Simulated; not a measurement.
# MoSe2, B3LYP: a self-consistent calculation at fixed positions

Program: an electronic-structure code (development build), plane waves with its own PAW datasets. The cell is a known structure type with other elements put in, at an estimated volume. It was generated, and needn't be a real material.

## Input

Lengths are in Å, energies in eV and positions fractional. Keys for the starting density, mixing and convergence are left out.

```yaml
crystal:
  lattice:
    - [3.34219, 0.0, 0.0]
    - [-1.671095, 2.894423, 0.0]
    - [-1.671095, 0.964808, 6.470229]
  atoms:
    - { symbol: Mo, position: [0.0, 0.0, 0.0], spin: 2.0 }
    - { symbol: Se, position: [0.2516, 0.7484, 0.7548], spin: 0.0 }
    - { symbol: Se, position: [0.4151, 0.5849, 0.2453], spin: 0.0 }
kpoints:
  mp_grid: { grid: [4, 4, 2], shift: [0, 0, 0] }
magnetization:
  spin_polarized: true
scf:
  occupations: { method: cold, width: 0.0112 }
hamiltonian:
  pseudopotentials: { kind: paw }
  xc: b3lyp
basis:
  ecutwfc: 420
```

## Result

The hybrid ran on the mesh above. Its free energy and density were then corrected to a 6×6×3 mesh, by adding the change that a BLYP run showed between the two meshes.

- Free energy: -15927.4413 eV per cell, -5309.1471 eV per atom (its zero depends on the PAW datasets)
- Valence electrons: 46
- k-points at the start of the run: 14
- Spin: collinear, with every site's spin moment under 0.01 μB

Electrons near each atom are the smooth valence density's integral over a sphere (radii in Å: Mo 1.40, Se 1.40). The spheres may overlap, only waves up to 11 Å⁻¹ are summed, and the values aren't ionic charges.

| Atom | Electrons |
|---|---|
| Mo 1 | 12.88 |
| Se 2 | 15.26 |
| Se 3 | 15.26 |

Long-wave Fourier components of the smooth valence density, as its integral over the cell times exp(-iG·r), in electrons:

| h k l | d, Å | Re | Im |
|---|---|---|---|
| 0 0 1 | 6.470 | 12.9 | 0.00 |
| 0 0 2 | 3.235 | -14.4 | 0.01 |
| 0 1 0 | 2.863 | -1.87 | 16.0 |
| 1 0 0 | 2.863 | -1.87 | -16.0 |
| 1 -1 -1 | 2.863 | -1.87 | 16.0 |
| 1 0 -1 | 2.774 | 1.72 | -9.27 |
| 1 -1 0 | 2.774 | 1.72 | 9.27 |
| 0 1 1 | 2.774 | 1.72 | 9.27 |
| 0 1 -1 | 2.486 | 10.5 | -7.68 |
| 1 0 1 | 2.486 | 10.5 | 7.68 |
| 1 -1 -2 | 2.486 | 10.5 | -7.68 |
| 1 0 -2 | 2.321 | 13.0 | 13.1 |
| 0 1 2 | 2.321 | 13.0 | -13.1 |
| 1 -1 1 | 2.321 | 13.0 | -13.1 |

This state isn't known to be the ground state.
